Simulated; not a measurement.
# Al2HgSe3, PBE: a self-consistent calculation at fixed positions

Program: an electronic-structure code (development build), plane waves with its own PAW datasets. The cell is a crystal's, with a point defect. It was generated, and needn't be a real material.

## Input

Lengths are in Å, energies in eV and positions fractional. Keys for the starting density, mixing and convergence are left out.

```yaml
crystal:
  lattice:
    - [0.095286, 5.632088, 0.049038]
    - [5.774756, 0.095286, 0.072236]
    - [2.867063, 2.817553, -5.174542]
  atoms:
    - { symbol: Al, position: [0.753776, 0.228393, 0.516517] }
    - { symbol: Hg, position: [0.014637, 0.030049, 0.979145] }
    - { symbol: Se, position: [0.379711, 0.430013, 0.737684] }
    - { symbol: Se, position: [0.586538, 0.14456, 0.260281] }
    - { symbol: Se, position: [0.116457, 0.547731, 0.321265] }
    - { symbol: Al, position: [0.545948, 0.515151, 0.977101] }
kpoints:
  mp_grid: { grid: [4, 4, 4], shift: [0.5, 0.0, 0.0] }
magnetization:
  spin_polarized: false
scf:
  occupations: { method: fermi_dirac }
  lower_state_search: "off"
hamiltonian:
  pseudopotentials: { kind: paw }
  xc: pbe
basis:
  ecutwfc: 420
```

## Result

- Free energy: -31296.7303 eV per cell, -5216.1217 eV per atom (its zero depends on the PAW datasets)
- Energy extrapolated to zero smearing: -31296.7173 eV per cell
- Valence electrons: 74
- k-points at the start of the run: 32
- Spin: not polarised

Electrons near each atom are the smooth valence density's integral over a sphere (radii in Å: Al 1.40, Hg 1.40, Se 1.40). The spheres may overlap, only waves up to 11 Å⁻¹ are summed, and the values aren't ionic charges.

| Atom | Electrons |
|---|---|
| Al 1 | 2.05 |
| Hg 2 | 18.55 |
| Se 3 | 15.11 |
| Se 4 | 15.19 |
| Se 5 | 15.07 |
| Al 6 | 2.17 |

Long-wave Fourier components of the smooth valence density, as its integral over the cell times exp(-iG·r), in electrons:

| h k l | d, Å | Re | Im |
|---|---|---|---|
| 0 0 1 | 5.233 | 8.69 | -9.94 |
| 0 1 0 | 5.108 | -2.18 | -17.2 |
| 0 1 1 | 5.001 | 19.7 | -9.03 |
| 1 0 0 | 4.993 | 3.55 | -11.0 |
| 1 0 1 | 4.923 | 20.0 | -3.82 |
| 1 1 1 | 4.098 | 28.3 | 3.17 |
| 1 -1 0 | 3.965 | 3.63 | 6.09 |
| 1 1 0 | 3.275 | 11.0 | 28.2 |
| 1 1 2 | 3.180 | 7.66 | -33.3 |
| 1 -1 1 | 3.168 | 14.8 | 31.3 |
| 1 -1 -1 | 3.152 | 21.6 | -33.1 |
| 0 1 -1 | 3.019 | 17.4 | 3.03 |
| 1 0 -1 | 2.988 | 2.93 | 6.29 |
| 0 1 2 | 2.953 | 19.2 | 5.76 |

This state isn't known to be the ground state.
